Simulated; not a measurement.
# Dy2Sb4Ag2, r2SCAN: a self-consistent calculation at fixed positions

Program: an electronic-structure code (development build), plane waves with its own PAW datasets. The cell is a slab in vacuum. It was generated, and needn't be a real material.

## Input

Lengths are in Å, energies in eV and positions fractional. Keys for the starting density, mixing and convergence are left out.

```yaml
crystal:
  lattice:
    - [4.316852, 0.0, 0.0]
    - [-0.144648, 10.502292, 0.0]
    - [0.0, 0.0, 19.22614117]
  atoms:
    - { symbol: Dy, position: [0.320113, 0.247524, 0.5578936] }
    - { symbol: Dy, position: [0.72389, 0.749212, 0.44351395] }
    - { symbol: Sb, position: [0.237652, 0.813397, 0.55659397] }
    - { symbol: Sb, position: [0.737212, 0.159359, 0.4421064] }
    - { symbol: Ag, position: [0.251346, 0.992412, 0.44353662] }
    - { symbol: Ag, position: [0.720171, 0.011923, 0.55625459] }
    - { symbol: Sb, position: [0.213451, 0.493699, 0.44706097] }
    - { symbol: Sb, position: [0.720806, 0.516943, 0.55197252] }
kpoints:
  mp_grid: { grid: [4, 2, 1], shift: [0.0, 0.5, 0.0] }
magnetization:
  spin_polarized: false
scf:
  occupations: { method: fermi_dirac }
hamiltonian:
  pseudopotentials: { kind: paw }
  xc: r2scan
efield:
  axis: 3
  dipole_correction: true
basis:
  ecutwfc: 500
```

## Result

- Free energy: -62431.4829 eV per cell, -7803.9354 eV per atom (its zero depends on the PAW datasets)
- Energy extrapolated to zero smearing: -62431.1296 eV per cell
- Valence electrons: 138
- k-points at the start of the run: 4
- Spin: not polarised

Electrons near each atom are the smooth valence density's integral over a sphere (radii in Å: Dy 1.40, Sb 1.40, Ag 1.40). The spheres may overlap, only waves up to 11 Å⁻¹ are summed, and the values aren't ionic charges.

| Atom | Electrons |
|---|---|
| Dy 1 | 17.78 |
| Dy 2 | 17.78 |
| Sb 3 | 13.07 |
| Sb 4 | 13.13 |
| Ag 5 | 18.09 |
| Ag 6 | 18.07 |
| Sb 7 | 13.03 |
| Sb 8 | 13.05 |

Long-wave Fourier components of the smooth valence density, as the integral over the cell of the density times exp(-iG·r), in electrons:

| h k l | d, Å | Re | Im |
|---|---|---|---|
| 0 0 1 | 19.226 | -128 | -0.06 |
| 0 1 0 | 10.502 | 21.6 | 1.60 |
| 0 0 2 | 9.613 | 99.6 | 0.10 |
| 0 1 1 | 9.217 | -15.6 | -2.16 |
| 0 1 -1 | 9.217 | -24.0 | -1.00 |
| 0 1 2 | 7.091 | 7.09 | 2.54 |
| 0 1 -2 | 7.091 | 22.8 | 0.47 |
| 0 0 3 | 6.409 | -60.5 | -0.12 |
| 0 1 3 | 5.471 | 2.37 | -2.65 |
| 0 1 -3 | 5.471 | -18.4 | -0.08 |
| 0 2 0 | 5.251 | 10.1 | -5.56 |
| 0 2 1 | 5.066 | -13.9 | 3.65 |
| 0 2 -1 | 5.066 | -5.15 | 6.63 |
| 0 0 4 | 4.806 | 18.7 | 0.09 |

This state isn't known to be the ground state. Spin polarisation was switched off, and a magnetic state may lie much lower.
